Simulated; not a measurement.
# Ti2Sm2Ge2, PBE: a self-consistent calculation at fixed positions

Program: an electronic-structure code (development build), plane waves with its own PAW datasets. The cell matches entry 1521591 of the Crystallography Open Database, at 0.989 times its volume per atom.

## Input

Lengths are in Å, energies in eV and positions fractional. Keys for the starting density, mixing and convergence are left out.

```yaml
crystal:
  lattice:
    - [4.060451, 0.0, 0.0]
    - [0.0, 4.060451, 0.0]
    - [0.0, 0.0, 7.721334]
  atoms:
    - { symbol: Ti, position: [0.75, 0.25, 0.0] }
    - { symbol: Ti, position: [0.25, 0.75, 0.0] }
    - { symbol: Sm, position: [0.25, 0.25, 0.657] }
    - { symbol: Sm, position: [0.75, 0.75, 0.343] }
    - { symbol: Ge, position: [0.25, 0.25, 0.299] }
    - { symbol: Ge, position: [0.75, 0.75, 0.701] }
kpoints:
  mp_grid: { grid: [5, 5, 3], shift: [0.0, 0.0, 0.5] }
magnetization:
  spin_polarized: false
scf:
  occupations: { method: fermi_dirac }
  lower_state_search: "off"
hamiltonian:
  pseudopotentials: { kind: paw }
  xc: pbe
basis:
  ecutwfc: 420
```

## Result

- Free energy: -30071.7362 eV per cell, -5011.9560 eV per atom (its zero depends on the PAW datasets)
- Energy extrapolated to zero smearing: -30070.9462 eV per cell
- Valence electrons: 84
- k-points at the start of the run: 12
- Spin: not polarised

Electrons near each atom are the smooth valence density's integral over a sphere (radii in Å: Ti 1.40, Sm 1.40, Ge 1.40). The spheres may overlap, only waves up to 11 Å⁻¹ are summed, and the values aren't ionic charges.

| Atom | Electrons |
|---|---|
| Ti 1 | 10.72 |
| Ti 2 | 10.72 |
| Sm 3 | 13.80 |
| Sm 4 | 13.80 |
| Ge 5 | 13.12 |
| Ge 6 | 13.12 |

Long-wave Fourier components of the smooth valence density, as its integral over the cell times exp(-iG·r), in electrons:

| h k l | d, Å | Re | Im |
|---|---|---|---|
| 0 0 1 | 7.721 | -1.80 | 0.00 |
| 0 0 2 | 3.861 | -9.10 | 0.00 |
| 0 1 1 | 3.594 | -3.43 | 0.00 |
| 0 1 -1 | 3.594 | 3.43 | 0.00 |
| 1 0 1 | 3.594 | -3.43 | 0.00 |
| 1 0 -1 | 3.594 | 3.43 | 0.00 |
| 1 1 0 | 2.871 | -21.5 | 0.00 |
| 1 -1 0 | 2.871 | 21.5 | 0.00 |
| 0 1 2 | 2.798 | -3.93 | 0.00 |
| 0 1 -2 | 2.798 | 3.93 | 0.00 |
| 1 0 2 | 2.798 | -3.93 | 0.00 |
| 1 0 -2 | 2.798 | 3.93 | 0.00 |
| 1 1 1 | 2.691 | 27.1 | 0.00 |
| 1 1 -1 | 2.691 | 27.1 | 0.00 |

This state isn't known to be the ground state.
